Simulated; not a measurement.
# P4O7, PBE: a self-consistent calculation at fixed positions

Program: an electronic-structure code (development build), plane waves with its own PAW datasets. The cell is a known structure type with other elements put in, then strained and with its atoms displaced. It was generated, and needn't be a real material.

## Input

Lengths are in Å, energies in eV and positions fractional. Keys for the starting density, mixing and convergence are left out.

```yaml
crystal:
  lattice:
    - [4.038192, 2.330017, 2.296595]
    - [-4.013113, 2.303687, 2.27928]
    - [-0.010263, -4.642874, 2.297221]
  atoms:
    - { symbol: P, position: [0.965526, 0.561345, 0.581909] }
    - { symbol: P, position: [0.590148, 0.988983, 0.574853] }
    - { symbol: P, position: [0.563078, 0.576865, 0.963831] }
    - { symbol: O, position: [0.304638, 0.308786, 0.986113] }
    - { symbol: O, position: [0.962763, 0.280084, 0.286917] }
    - { symbol: O, position: [0.28621, 0.963864, 0.277155] }
    - { symbol: O, position: [0.897328, 0.905599, 0.87442] }
    - { symbol: O, position: [0.338351, 0.738981, 0.735483] }
    - { symbol: O, position: [0.73976, 0.348349, 0.730178] }
    - { symbol: O, position: [0.747027, 0.747308, 0.357361] }
    - { symbol: P, position: [0.11761, 0.128426, 0.106622] }
kpoints:
  mp_grid: { grid: [4, 4, 4], shift: [0.0, 0.5, 0.5] }
magnetization:
  spin_polarized: false
scf:
  occupations: { method: fermi_dirac }
  lower_state_search: "off"
hamiltonian:
  pseudopotentials: { kind: paw }
  xc: pbe
basis:
  ecutwfc: 420
```

## Result

- Free energy: -6987.5352 eV per cell, -635.2305 eV per atom (its zero depends on the PAW datasets)
- Energy extrapolated to zero smearing: -6987.5289 eV per cell
- Valence electrons: 62
- k-points at the start of the run: 32
- Spin: not polarised

Electrons near each atom are the smooth valence density's integral over a sphere (radii in Å: P 1.39, O 0.95). The spheres may overlap, only waves up to 11 Å⁻¹ are summed, and the values aren't ionic charges.

| Atom | Electrons |
|---|---|
| P 1 | 5.15 |
| P 2 | 5.05 |
| P 3 | 5.03 |
| O 4 | 5.99 |
| O 5 | 5.90 |
| O 6 | 5.84 |
| O 7 | 5.89 |
| O 8 | 5.67 |
| O 9 | 5.78 |
| O 10 | 5.65 |
| P 11 | 9.36 |

Long-wave Fourier components of the smooth valence density, as its integral over the cell times exp(-iG·r), in electrons:

| h k l | d, Å | Re | Im |
|---|---|---|---|
| 1 0 0 | 4.906 | 3.10 | 1.85 |
| 0 0 1 | 4.897 | 2.45 | 1.94 |
| 0 1 0 | 4.874 | 2.90 | 1.04 |
| 1 0 -1 | 4.031 | 3.89 | -2.12 |
| 1 -1 0 | 4.026 | 3.71 | 0.66 |
| 0 1 -1 | 4.009 | 4.19 | -0.21 |
| 1 -1 -1 | 3.112 | 11.7 | 5.56 |
| 1 -1 1 | 3.107 | 11.8 | -4.99 |
| 1 1 -1 | 3.101 | 12.4 | -5.75 |
| 1 0 1 | 3.087 | -3.62 | -10.5 |
| 0 1 1 | 3.081 | -3.17 | -10.0 |
| 1 1 0 | 3.078 | -0.48 | -8.32 |
| 2 -1 0 | 2.466 | 2.01 | 5.02 |
| 2 0 -1 | 2.466 | 2.78 | 4.48 |

This state isn't known to be the ground state.
